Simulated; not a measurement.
# Ta2O5, a composed functional: a self-consistent calculation at fixed positions

Program: an electronic-structure code (development build), plane waves with its own PAW datasets. The cell is strained, with displaced atoms. It was generated, and needn't be a real material.

## Input

Lengths are in Å, energies in eV and positions fractional. Keys for the starting density, mixing and convergence are left out.

```yaml
crystal:
  lattice:
    - [2.68207624, 2.47002894, -0.01083909]
    - [2.6657441, -2.4518683, 0.04163125]
    - [1.83835455, 0.06844369, -5.62785422]
  atoms:
    - { symbol: Ta, position: [0.20756689, 0.21578425, 0.72695417] }
    - { symbol: Ta, position: [0.78321774, 0.77121011, 0.27398315] }
    - { symbol: O, position: [0.37598349, 0.02876568, 0.06072333] }
    - { symbol: O, position: [0.96261577, 0.64028823, 0.93610947] }
    - { symbol: O, position: [0.77159739, 0.39953877, 0.67454125] }
    - { symbol: O, position: [0.58217525, 0.23038095, 0.31985808] }
    - { symbol: O, position: [0.20182324, 0.80098637, 0.50319604] }
kpoints:
  mp_grid: { grid: [4, 4, 2], shift: [0, 0, 0] }
magnetization:
  spin_polarized: false
scf:
  occupations: { method: cold, width: 0.0434 }
hamiltonian:
  pseudopotentials: { kind: paw }
  xc: { preset: r2scan0, exx: 0.26 }
basis:
  ecutwfc: 500
```

## Result

The hybrid ran on the mesh above. Its free energy and density were then corrected to a 5×5×3 mesh, by adding the change that an r2SCAN run showed between the two meshes.

- Free energy: -22722.0149 eV per cell, -3246.0021 eV per atom (its zero depends on the PAW datasets)
- Valence electrons: 56
- k-points at the start of the run: 20
- Spin: not polarised

Electrons near each atom are the smooth valence density's integral over a sphere (radii in Å: Ta 1.40, O 0.95). The spheres may overlap, only waves up to 11 Å⁻¹ are summed, and the values aren't ionic charges.

| Atom | Electrons |
|---|---|
| Ta 1 | 11.49 |
| Ta 2 | 11.33 |
| O 3 | 5.71 |
| O 4 | 5.75 |
| O 5 | 5.97 |
| O 6 | 5.93 |
| O 7 | 5.81 |

Long-wave Fourier components of the smooth valence density, as its integral over the cell times exp(-iG·r), in electrons:

| h k l | d, Å | Re | Im |
|---|---|---|---|
| 0 0 1 | 5.637 | -2.99 | 0.14 |
| 0 1 0 | 3.539 | 2.46 | -0.09 |
| 1 0 0 | 3.538 | 2.61 | 0.37 |
| 1 0 1 | 3.361 | 10.5 | 7.16 |
| 0 1 1 | 3.304 | 11.1 | -4.98 |
| 0 0 2 | 2.819 | -5.95 | -0.18 |
| 0 1 -1 | 2.763 | -6.87 | 7.04 |
| 1 0 -1 | 2.730 | -7.04 | -7.74 |
| 1 1 1 | 2.643 | -1.44 | 0.99 |
| 1 1 0 | 2.546 | -8.39 | -0.42 |
| 1 0 2 | 2.499 | -2.61 | -7.46 |
| 1 -1 0 | 2.461 | -2.33 | -15.0 |
| 0 1 2 | 2.452 | -2.19 | 7.59 |
| 1 -1 1 | 2.273 | -0.26 | -1.46 |

This state isn't known to be the ground state.
